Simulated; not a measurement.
# Sr2Fe2Cl6, r2SCAN: a self-consistent calculation at fixed positions

Program: an electronic-structure code (development build), plane waves with its own PAW datasets. The cell is a known structure type with other elements put in, at an estimated volume. It was generated, and needn't be a real material.

## Input

Lengths are in Å, energies in eV and positions fractional. Keys for the starting density, mixing and convergence are left out.

```yaml
crystal:
  lattice:
    - [6.813117, 0.0, 0.0]
    - [-3.406558, 5.900337, 0.0]
    - [0.0, 0.0, 5.363611]
  atoms:
    - { symbol: Sr, position: [0.33333, 0.66667, 0.24064] }
    - { symbol: Sr, position: [0.66667, 0.33333, 0.74064] }
    - { symbol: Fe, position: [0.0, 0.0, 0.99046] }
    - { symbol: Fe, position: [0.0, 0.0, 0.49046] }
    - { symbol: Cl, position: [0.16846, 0.33692, 0.73768] }
    - { symbol: Cl, position: [0.66308, 0.83154, 0.74047] }
    - { symbol: Cl, position: [0.16846, 0.83154, 0.74047] }
    - { symbol: Cl, position: [0.83154, 0.66308, 0.24047] }
    - { symbol: Cl, position: [0.33692, 0.16846, 0.24047] }
    - { symbol: Cl, position: [0.83154, 0.16846, 0.24047] }
kpoints:
  mp_grid: { grid: [3, 3, 4], shift: [0.0, 0.0, 0.5] }
magnetization:
  spin_polarized: false
scf:
  occupations: { method: fermi_dirac }
  lower_state_search: "off"
hamiltonian:
  pseudopotentials: { kind: paw }
  xc: r2scan
basis:
  ecutwfc: 500
```

## Result

- Free energy: -22595.8317 eV per cell, -2259.5832 eV per atom (its zero depends on the PAW datasets)
- Energy extrapolated to zero smearing: -22595.6894 eV per cell
- Valence electrons: 94
- k-points at the start of the run: 12
- Spin: not polarised

Electrons near each atom are the smooth valence density's integral over a sphere (radii in Å: Sr 1.40, Fe 1.40, Cl 1.28). The spheres may overlap, only waves up to 11 Å⁻¹ are summed, and the values aren't ionic charges.

| Atom | Electrons |
|---|---|
| Sr 1 | 7.87 |
| Sr 2 | 7.87 |
| Fe 3 | 15.78 |
| Fe 4 | 15.79 |
| Cl 5 | 6.31 |
| Cl 6 | 6.31 |
| Cl 7 | 6.31 |
| Cl 8 | 6.32 |
| Cl 9 | 6.32 |
| Cl 10 | 6.32 |

Long-wave Fourier components of the smooth valence density, as its integral over the cell times exp(-iG·r), in electrons:

| h k l | d, Å | Re | Im |
|---|---|---|---|
| 0 1 0 | 5.900 | 26.9 | 0.00 |
| 1 0 0 | 5.900 | 26.9 | 0.00 |
| 1 -1 0 | 5.900 | 26.9 | 0.00 |
| 0 0 1 | 5.364 | -0.10 | -0.01 |
| 0 1 1 | 3.969 | 1.82 | 0.17 |
| 0 1 -1 | 3.969 | -1.73 | 0.16 |
| 1 0 1 | 3.969 | -1.83 | -0.02 |
| 1 0 -1 | 3.969 | 1.75 | -0.02 |
| 1 -1 1 | 3.969 | 1.75 | 0.02 |
| 1 -1 -1 | 3.969 | -1.83 | 0.02 |
| 1 1 0 | 3.407 | 26.7 | 0.00 |
| 1 -2 0 | 3.407 | 26.7 | 0.00 |
| 2 -1 0 | 3.407 | 26.7 | 0.00 |
| 0 2 0 | 2.950 | 7.99 | 0.00 |

This state isn't known to be the ground state.
